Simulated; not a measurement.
# La2S2F2, a composed functional: a self-consistent calculation at fixed positions

Program: an electronic-structure code (development build), plane waves with its own PAW datasets. The cell matches entry 1521890 of the Crystallography Open Database, at 1.007 times its volume per atom.

## Input

Lengths are in Å, energies in eV and positions fractional. Keys for the starting density, mixing and convergence are left out.

```yaml
crystal:
  lattice:
    - [4.053196, 0.0, 0.0]
    - [0.0, 4.053196, 0.0]
    - [0.0, 0.0, 7.020375]
  atoms:
    - { symbol: La, position: [0.25, 0.25, 0.23005] }
    - { symbol: La, position: [0.75, 0.75, 0.76995] }
    - { symbol: S, position: [0.25, 0.25, 0.6504] }
    - { symbol: S, position: [0.75, 0.75, 0.3496] }
    - { symbol: F, position: [0.75, 0.25, 0.0] }
    - { symbol: F, position: [0.25, 0.75, 0.0] }
kpoints:
  mp_grid: { grid: [5, 5, 3], shift: [0.0, 0.0, 0.5] }
magnetization:
  spin_polarized: false
scf:
  occupations: { method: fermi_dirac }
  lower_state_search: "off"
hamiltonian:
  pseudopotentials: { kind: paw }
  xc: { exchange: b88, correlation: lda }
basis:
  ecutwfc: 420
```

## Result

- Free energy: -16175.0558 eV per cell, -2695.8426 eV per atom (its zero depends on the PAW datasets)
- Energy extrapolated to zero smearing: -16175.0558 eV per cell
- Valence electrons: 48
- k-points at the start of the run: 12
- Spin: not polarised

Electrons near each atom are the smooth valence density's integral over a sphere (radii in Å: La 1.40, S 1.32, F 0.96). The spheres may overlap, only waves up to 11 Å⁻¹ are summed, and the values aren't ionic charges.

| Atom | Electrons |
|---|---|
| La 1 | 8.13 |
| La 2 | 8.13 |
| S 3 | 5.47 |
| S 4 | 5.47 |
| F 5 | 6.75 |
| F 6 | 6.75 |

Long-wave Fourier components of the smooth valence density, as its integral over the cell times exp(-iG·r), in electrons:

| h k l | d, Å | Re | Im |
|---|---|---|---|
| 0 0 1 | 7.020 | 9.40 | 0.00 |
| 0 0 2 | 3.510 | -0.21 | 0.00 |
| 0 1 1 | 3.510 | -4.42 | 0.00 |
| 0 1 -1 | 3.510 | 4.42 | 0.00 |
| 1 0 1 | 3.510 | -4.42 | 0.00 |
| 1 0 -1 | 3.510 | 4.42 | 0.00 |
| 1 1 0 | 2.866 | -1.77 | 0.00 |
| 1 -1 0 | 2.866 | 1.77 | 0.00 |
| 0 1 2 | 2.653 | -5.66 | 0.00 |
| 0 1 -2 | 2.653 | 5.66 | 0.00 |
| 1 0 2 | 2.653 | -5.66 | 0.00 |
| 1 0 -2 | 2.653 | 5.66 | 0.00 |
| 1 1 1 | 2.653 | 12.0 | 0.00 |
| 1 1 -1 | 2.653 | 12.0 | 0.00 |

This state isn't known to be the ground state.
